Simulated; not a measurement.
# BaTiO3, PBE: a self-consistent calculation at fixed positions

Program: an electronic-structure code (development build), plane waves with its own PAW datasets. The cell is a slab in vacuum. It was generated, and needn't be a real material.

## Input

Lengths are in Å, energies in eV and positions fractional. Keys for the starting density, mixing and convergence are left out.

```yaml
crystal:
  lattice:
    - [3.994484, 0.0, 0.0]
    - [0.149154, 4.072328, 0.0]
    - [0.0, 0.0, 18.96423187]
  atoms:
    - { symbol: Ba, position: [0.998914, 0.976607, 0.45256485] }
    - { symbol: Ti, position: [0.507125, 0.478398, 0.54657953], spin: 1.0 }
    - { symbol: O, position: [0.980365, 0.484013, 0.5487362] }
    - { symbol: O, position: [0.518566, 0.484482, 0.4482122] }
    - { symbol: O, position: [0.508422, 0.985703, 0.55178781] }
kpoints:
  mp_grid: { grid: [5, 5, 1], shift: [0.0, 0.0, 0.0] }
magnetization:
  spin_polarized: true
scf:
  occupations: { method: fermi_dirac, width: 0.0119 }
hamiltonian:
  pseudopotentials: { kind: paw }
  xc: pbe
efield:
  axis: 3
  dipole_correction: true
basis:
  ecutwfc: 420
```

## Result

- Free energy: -10157.9179 eV per cell, -2031.5836 eV per atom (its zero depends on the PAW datasets)
- Energy extrapolated to zero smearing: -10157.9179 eV per cell
- Valence electrons: 40
- k-points at the start of the run: 13
- Spin: collinear, with every site's spin moment under 0.01 μB

Electrons near each atom are the smooth valence density's integral over a sphere (radii in Å: Ba 1.40, Ti 1.40, O 0.95). The spheres may overlap, only waves up to 11 Å⁻¹ are summed, and the values aren't ionic charges.

| Atom | Electrons |
|---|---|
| Ba 1 | 7.41 |
| Ti 2 | 11.62 |
| O 3 | 5.67 |
| O 4 | 5.64 |
| O 5 | 5.64 |

Long-wave Fourier components of the smooth valence density, as its integral over the cell times exp(-iG·r), in electrons:

| h k l | d, Å | Re | Im |
|---|---|---|---|
| 0 0 1 | 18.964 | -37.6 | 2.43 |
| 0 0 2 | 9.482 | 30.9 | -4.68 |
| 0 0 3 | 6.321 | -21.4 | 6.56 |
| 0 0 4 | 4.741 | 10.8 | -7.87 |
| 0 1 0 | 4.072 | -8.48 | -0.96 |
| 1 0 0 | 3.992 | -8.53 | 1.98 |
| 0 1 1 | 3.982 | 8.50 | -1.12 |
| 0 1 -1 | 3.982 | 7.72 | 2.97 |
| 1 0 1 | 3.906 | 7.89 | -4.12 |
| 1 0 -1 | 3.906 | 8.28 | 0.40 |
| 0 0 5 | 3.793 | -0.90 | 8.43 |
| 0 1 2 | 3.742 | -7.74 | 2.97 |
| 0 1 -2 | 3.742 | -6.30 | -4.58 |
| 1 0 2 | 3.679 | -6.46 | 5.66 |

This state isn't known to be the ground state.
